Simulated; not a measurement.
# Tl4Sc11B4, PBE: a self-consistent calculation at fixed positions

Program: an electronic-structure code (development build), plane waves with its own PAW datasets. The cell is a crystal's, with a point defect. It was generated, and needn't be a real material.

## Input

Lengths are in Å, energies in eV and positions fractional. Keys for the starting density, mixing and convergence are left out.

```yaml
crystal:
  lattice:
    - [4.508319, 4.504552, -4.592703]
    - [-4.760206, 4.705029, 4.541293]
    - [4.740237, -0.151649, 4.672972]
  atoms:
    - { symbol: Tl, position: [0.99411, 0.9815, 0.989884] }
    - { symbol: Tl, position: [0.470145, 0.486656, 0.983982] }
    - { symbol: Tl, position: [0.770031, 0.246037, 0.498222] }
    - { symbol: Tl, position: [0.244461, 0.744505, 0.469249] }
    - { symbol: Sc, position: [0.383051, 0.129254, 0.75184] }
    - { symbol: Sc, position: [0.118346, 0.366954, 0.233871] }
    - { symbol: Sc, position: [0.631473, 0.872461, 0.241906] }
    - { symbol: Sc, position: [0.988222, 0.019187, 0.493476] }
    - { symbol: Sc, position: [0.492907, 0.506371, 0.510163] }
    - { symbol: Sc, position: [0.772022, 0.263638, 0.018722] }
    - { symbol: Sc, position: [0.253121, 0.753505, 0.999689] }
    - { symbol: Sc, position: [0.376759, 0.122747, 0.282693] }
    - { symbol: Sc, position: [0.882181, 0.630137, 0.222767] }
    - { symbol: Sc, position: [0.138382, 0.372409, 0.731744] }
    - { symbol: Sc, position: [0.620321, 0.854765, 0.761396] }
    - { symbol: B, position: [0.234356, 0.221127, 0.517261] }
    - { symbol: B, position: [0.75432, 0.746457, 0.497264] }
    - { symbol: B, position: [0.491751, 0.979378, 0.006046] }
    - { symbol: B, position: [0.002508, 0.513364, 0.023215] }
kpoints:
  mp_grid: { grid: [3, 3, 3], shift: [0.5, 0.0, 0.0] }
magnetization:
  spin_polarized: false
scf:
  occupations: { method: fermi_dirac, width: 0.0719 }
  lower_state_search: "off"
hamiltonian:
  pseudopotentials: { kind: paw }
  xc: pbe
basis:
  ecutwfc: 420
```

## Result

- Free energy: -69895.5135 eV per cell, -3678.7112 eV per atom (its zero depends on the PAW datasets)
- Energy extrapolated to zero smearing: -69895.3650 eV per cell
- Valence electrons: 185
- k-points at the start of the run: 14
- Spin: not polarised

Electrons near each atom are the smooth valence density's integral over a sphere (radii in Å: Tl 1.40, Sc 1.40, B 1.15). The spheres may overlap, only waves up to 11 Å⁻¹ are summed, and the values aren't ionic charges.

| Atom | Electrons |
|---|---|
| Tl 1 | 11.38 |
| Tl 2 | 11.42 |
| Tl 3 | 11.41 |
| Tl 4 | 11.37 |
| Sc 5 | 9.59 |
| Sc 6 | 9.63 |
| Sc 7 | 9.63 |
| Sc 8 | 9.77 |
| Sc 9 | 9.54 |
| Sc 10 | 9.58 |
| Sc 11 | 9.73 |
| Sc 12 | 9.60 |
| Sc 13 | 9.75 |
| Sc 14 | 9.66 |
| Sc 15 | 9.59 |
| B 16 | 3.12 |
| B 17 | 2.71 |
| B 18 | 2.91 |
| B 19 | 2.98 |

Long-wave Fourier components of the smooth valence density, as its integral over the cell times exp(-iG·r), in electrons:

| h k l | d, Å | Re | Im |
|---|---|---|---|
| 0 1 0 | 7.620 | 6.12 | -6.11 |
| 1 0 0 | 7.405 | -3.69 | -8.82 |
| 0 0 1 | 6.650 | 0.92 | -10.8 |
| 1 -1 0 | 6.503 | 1.76 | 14.1 |
| 0 1 -1 | 5.128 | -9.24 | 1.07 |
| 1 0 -1 | 5.021 | -5.71 | 10.6 |
| 0 1 1 | 4.901 | 4.58 | 8.87 |
| 1 0 1 | 4.878 | 7.20 | -8.63 |
| 1 -1 1 | 4.681 | -11.9 | 5.04 |
| 1 -1 -1 | 4.619 | 3.89 | -8.40 |
| 1 1 0 | 4.600 | 3.96 | 0.26 |
| 1 -2 0 | 3.969 | 4.40 | -5.99 |
| 2 -1 0 | 3.877 | -8.83 | 3.96 |
| 1 1 -1 | 3.866 | -1.00 | -3.92 |

This state isn't known to be the ground state.
